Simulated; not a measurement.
# Ag3Bi3Se6, PBE with spin-orbit coupling: a self-consistent calculation at fixed positions

Program: an electronic-structure code (development build), plane waves with its own PAW datasets. The cell matches entry 9011023 of the Crystallography Open Database, at 1.048 times its volume per atom.

## Input

Lengths are in Å, energies in eV and positions fractional. Keys for the starting density, mixing and convergence are left out.

```yaml
crystal:
  lattice:
    - [4.245262, 0.0, 0.0]
    - [-2.122631, 3.676508, 0.0]
    - [0.0, 0.0, 19.977105]
  atoms:
    - { symbol: Ag, position: [0.0, 0.0, 0.0] }
    - { symbol: Bi, position: [0.0, 0.0, 0.5] }
    - { symbol: Ag, position: [0.33333, 0.66667, 0.672] }
    - { symbol: Ag, position: [0.66667, 0.33333, 0.328] }
    - { symbol: Bi, position: [0.33333, 0.66667, 0.163] }
    - { symbol: Bi, position: [0.66667, 0.33333, 0.837] }
    - { symbol: Se, position: [0.0, 0.0, 0.253] }
    - { symbol: Se, position: [0.0, 0.0, 0.747] }
    - { symbol: Se, position: [0.33333, 0.66667, 0.926] }
    - { symbol: Se, position: [0.66667, 0.33333, 0.074] }
    - { symbol: Se, position: [0.33333, 0.66667, 0.406] }
    - { symbol: Se, position: [0.66667, 0.33333, 0.594] }
kpoints:
  mp_grid: { grid: [5, 5, 1], shift: [0.0, 0.0, 0.0] }
magnetization:
  noncollinear: true
  spin_orbit: true
scf:
  occupations: { method: fermi_dirac }
hamiltonian:
  pseudopotentials: { kind: paw_fr }
  xc: pbe
total_charge: -1
basis:
  ecutwfc: 420
```

## Result

- Free energy: -92901.6269 eV per cell, -7741.8022 eV per atom (its zero depends on the PAW datasets)
- Energy extrapolated to zero smearing: -92901.5454 eV per cell
- Valence electrons: 199
- k-points at the start of the run: 5
- Spin: spinor wavefunctions, with every site's spin moment under 0.01 μB

Electrons near each atom are the smooth valence density's integral over a sphere (radii in Å: Ag 1.40, Bi 1.40, Se 1.40). The spheres may overlap, only waves up to 11 Å⁻¹ are summed, and the values aren't ionic charges.

| Atom | Electrons |
|---|---|
| Ag 1 | 17.94 |
| Bi 2 | 12.70 |
| Ag 3 | 17.91 |
| Ag 4 | 17.91 |
| Bi 5 | 12.71 |
| Bi 6 | 12.71 |
| Se 7 | 14.95 |
| Se 8 | 14.95 |
| Se 9 | 14.96 |
| Se 10 | 14.96 |
| Se 11 | 14.92 |
| Se 12 | 14.92 |

Long-wave Fourier components of the smooth valence density, as its integral over the cell times exp(-iG·r), in electrons:

| h k l | d, Å | Re | Im |
|---|---|---|---|
| 0 0 1 | 19.977 | 3.09 | 0.00 |
| 0 0 2 | 9.989 | -1.61 | 0.00 |
| 0 0 3 | 6.659 | 26.0 | 0.00 |
| 0 0 4 | 4.994 | 2.11 | 0.00 |
| 0 0 5 | 3.995 | -0.97 | 0.00 |
| 0 1 1 | 3.616 | -0.14 | 0.00 |
| 0 1 -1 | 3.616 | 11.0 | 0.00 |
| 1 0 1 | 3.616 | 11.0 | 0.00 |
| 1 0 -1 | 3.616 | -0.14 | 0.00 |
| 1 -1 1 | 3.616 | -0.14 | 0.00 |
| 1 -1 -1 | 3.616 | 11.0 | 0.00 |
| 0 1 2 | 3.450 | -2.20 | 0.00 |
| 0 1 -2 | 3.450 | 1.09 | 0.00 |
| 1 0 2 | 3.450 | 1.09 | 0.00 |

This state isn't known to be the ground state.
